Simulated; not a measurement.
# Co2O4, a composed functional: a self-consistent calculation at fixed positions

Program: an electronic-structure code (development build), plane waves with its own PAW datasets. The cell is a known structure type with other elements put in, at an estimated volume. It was generated, and needn't be a real material.

## Input

Lengths are in Å, energies in eV and positions fractional. Keys for the starting density, mixing and convergence are left out.

```yaml
crystal:
  lattice:
    - [4.360422, 0.0, 0.0]
    - [0.0, 4.360422, 0.0]
    - [0.0, 0.0, 3.015669]
  atoms:
    - { symbol: Co, position: [0.0, 0.0, 0.0], spin: 3.0 }
    - { symbol: Co, position: [0.5, 0.5, 0.5], spin: 3.0 }
    - { symbol: O, position: [0.3058, 0.3058, 0.0] }
    - { symbol: O, position: [0.1942, 0.8058, 0.5] }
    - { symbol: O, position: [0.6942, 0.6942, 0.0] }
    - { symbol: O, position: [0.8058, 0.1942, 0.5] }
kpoints:
  mp_grid: { grid: [4, 4, 6], shift: [0, 0, 0] }
magnetization:
  spin_polarized: true
scf:
  occupations: { method: fermi_dirac }
hamiltonian:
  pseudopotentials: { kind: paw }
  xc:
    exchange: pbe
    correlation: pbe
    exx: { coeff: 0.361, omega: 0.175 }
basis:
  ecutwfc: 420
```

## Result

- Free energy: -12509.8348 eV per cell, -2084.9725 eV per atom (its zero depends on the PAW datasets)
- Energy extrapolated to zero smearing: -12509.8315 eV per cell
- Valence electrons: 58
- k-points at the start of the run: 24
- Spin: collinear
- Total spin moment of the cell: about 6.0 μB

Electrons near each atom are the smooth valence density's integral over a sphere (radii in Å: Co 1.39, O 0.95). The spheres may overlap, only waves up to 11 Å⁻¹ are summed, and the values aren't ionic charges. The spin moments are the program's own, from other spheres that don't overlap.

| Atom | Electrons | Spin moment, μB |
|---|---|---|
| Co 1 | 17.49 | 3.14 |
| Co 2 | 17.70 | 0.10 |
| O 3 | 5.71 | 0.35 |
| O 4 | 5.59 | 0.85 |
| O 5 | 5.71 | 0.35 |
| O 6 | 5.59 | 0.85 |

Long-wave Fourier components of the smooth valence density, as the integral over the cell of the density times exp(-iG·r), in electrons:

| h k l | d, Å | Re | Im |
|---|---|---|---|
| 0 1 0 | 4.360 | -0.20 | 0.00 |
| 1 0 0 | 4.360 | -0.20 | 0.00 |
| 1 1 0 | 3.083 | 26.9 | 0.00 |
| 1 -1 0 | 3.083 | 27.4 | 0.00 |
| 0 0 1 | 3.016 | 0.24 | 0.00 |
| 0 1 1 | 2.480 | 16.9 | 0.00 |
| 0 1 -1 | 2.480 | 16.9 | 0.00 |
| 1 0 1 | 2.480 | 16.9 | 0.00 |
| 1 0 -1 | 2.480 | 16.9 | 0.00 |
| 0 2 0 | 2.180 | 10.1 | 0.00 |
| 2 0 0 | 2.180 | 10.1 | 0.00 |
| 1 1 1 | 2.156 | -11.9 | 0.00 |
| 1 1 -1 | 2.156 | -11.9 | 0.00 |
| 1 -1 1 | 2.156 | 11.5 | 0.00 |

This state isn't known to be the ground state. A hybrid can settle in a wrong state on a partly filled d or f shell, so these values are doubtful.
